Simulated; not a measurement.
# O10V4Li2, a composed functional: a self-consistent calculation at fixed positions

Program: an electronic-structure code (development build), plane waves with its own PAW datasets. The cell is strained, with displaced atoms. It was generated, and needn't be a real material.

## Input

Lengths are in Å, energies in eV and positions fractional. Keys for the starting density, mixing and convergence are left out.

```yaml
crystal:
  lattice:
    - [-11.48073326, -0.02633284, 0.064426]
    - [-0.02192109, -4.99485924, 1.82059617]
    - [0.00128033, 4.99659513, 1.82537008]
  atoms:
    - { symbol: O, position: [0.87194115, 0.93835214, 0.04488164] }
    - { symbol: O, position: [0.1321377, 0.02593035, 0.93155867] }
    - { symbol: O, position: [0.36985371, 0.05004211, 0.95720913] }
    - { symbol: O, position: [0.62425196, 0.96587529, 0.06993283] }
    - { symbol: V, position: [0.59566136, 0.77882371, 0.1923711], spin: 2.0 }
    - { symbol: V, position: [0.40267406, 0.19776674, 0.78418634], spin: -2.0 }
    - { symbol: V, position: [0.0835801, 0.20022747, 0.77671828], spin: 2.0 }
    - { symbol: V, position: [0.89957195, 0.815803, 0.21710977], spin: -2.0 }
    - { symbol: O, position: [0.92409763, 0.23457689, 0.75534886] }
    - { symbol: O, position: [0.07103662, 0.78234185, 0.242666] }
    - { symbol: O, position: [0.42356144, 0.76439643, 0.25874581] }
    - { symbol: O, position: [0.57521602, 0.24440156, 0.74480742] }
    - { symbol: Li, position: [0.24779196, 0.88253783, 0.11556471] }
    - { symbol: Li, position: [0.75230483, 0.07926927, 0.86699825] }
    - { symbol: O, position: [0.75102127, 0.73616318, 0.30267038] }
    - { symbol: O, position: [0.25326421, 0.28451749, 0.73563063] }
kpoints:
  mp_grid: { grid: [2, 5, 5], shift: [0.0, 0.0, 0.5] }
magnetization:
  spin_polarized: true
scf:
  occupations: { method: gaussian, width: 0.0144 }
hamiltonian:
  pseudopotentials: { kind: paw }
  xc: { exchange: { rpw86: 0.82, b88: 0.18 }, correlation: lda }
basis:
  ecutwfc: 420
```

## Result

- Free energy: -18056.8566 eV per cell, -1128.5535 eV per atom (its zero depends on the PAW datasets)
- Energy extrapolated to zero smearing: -18056.8566 eV per cell
- Valence electrons: 118
- k-points at the start of the run: 26
- Spin: collinear
- Total spin moment of the cell: about -0.4 μB

Electrons near each atom are the smooth valence density's integral over a sphere (radii in Å: O 0.95, V 1.40, Li 1.40). The spheres may overlap, only waves up to 11 Å⁻¹ are summed, and the values aren't ionic charges. The spin moments are the program's own, from other spheres that don't overlap.

| Atom | Electrons | Spin moment, μB |
|---|---|---|
| O 1 | 5.89 | 0.02 |
| O 2 | 5.59 | 0.03 |
| O 3 | 5.66 | -0.01 |
| O 4 | 5.75 | -0.01 |
| V 5 | 14.03 | 0.16 |
| V 6 | 13.92 | 0.15 |
| V 7 | 13.51 | -0.25 |
| V 8 | 14.44 | -0.32 |
| O 9 | 5.84 | -0.01 |
| O 10 | 5.79 | 0.00 |
| O 11 | 5.81 | 0.00 |
| O 12 | 5.81 | -0.01 |
| Li 13 | 2.94 | 0.00 |
| Li 14 | 2.95 | 0.00 |
| O 15 | 5.73 | 0.01 |
| O 16 | 5.70 | 0.00 |

Long-wave Fourier components of the smooth valence density, as its integral over the cell times exp(-iG·r), in electrons:

| h k l | d, Å | Re | Im |
|---|---|---|---|
| 1 0 0 | 11.480 | 0.28 | 0.81 |
| 2 0 0 | 5.740 | 12.6 | 1.56 |
| 0 1 -1 | 4.996 | -49.4 | 2.17 |
| 1 1 -1 | 4.588 | -12.0 | 0.43 |
| 1 -1 1 | 4.573 | 11.6 | -1.57 |
| 3 0 0 | 3.827 | 1.72 | 0.37 |
| 2 1 -1 | 3.777 | -14.3 | 0.20 |
| 2 -1 1 | 3.760 | -17.2 | -1.68 |
| 0 0 1 | 3.426 | 27.2 | 0.70 |
| 0 1 0 | 3.424 | 33.2 | 1.01 |
| 1 1 0 | 3.292 | -18.4 | 0.41 |
| 1 0 1 | 3.291 | 20.8 | 0.61 |
| 1 0 -1 | 3.275 | -22.1 | -1.50 |
| 1 -1 0 | 3.270 | 22.8 | 0.10 |

This state isn't known to be the ground state.
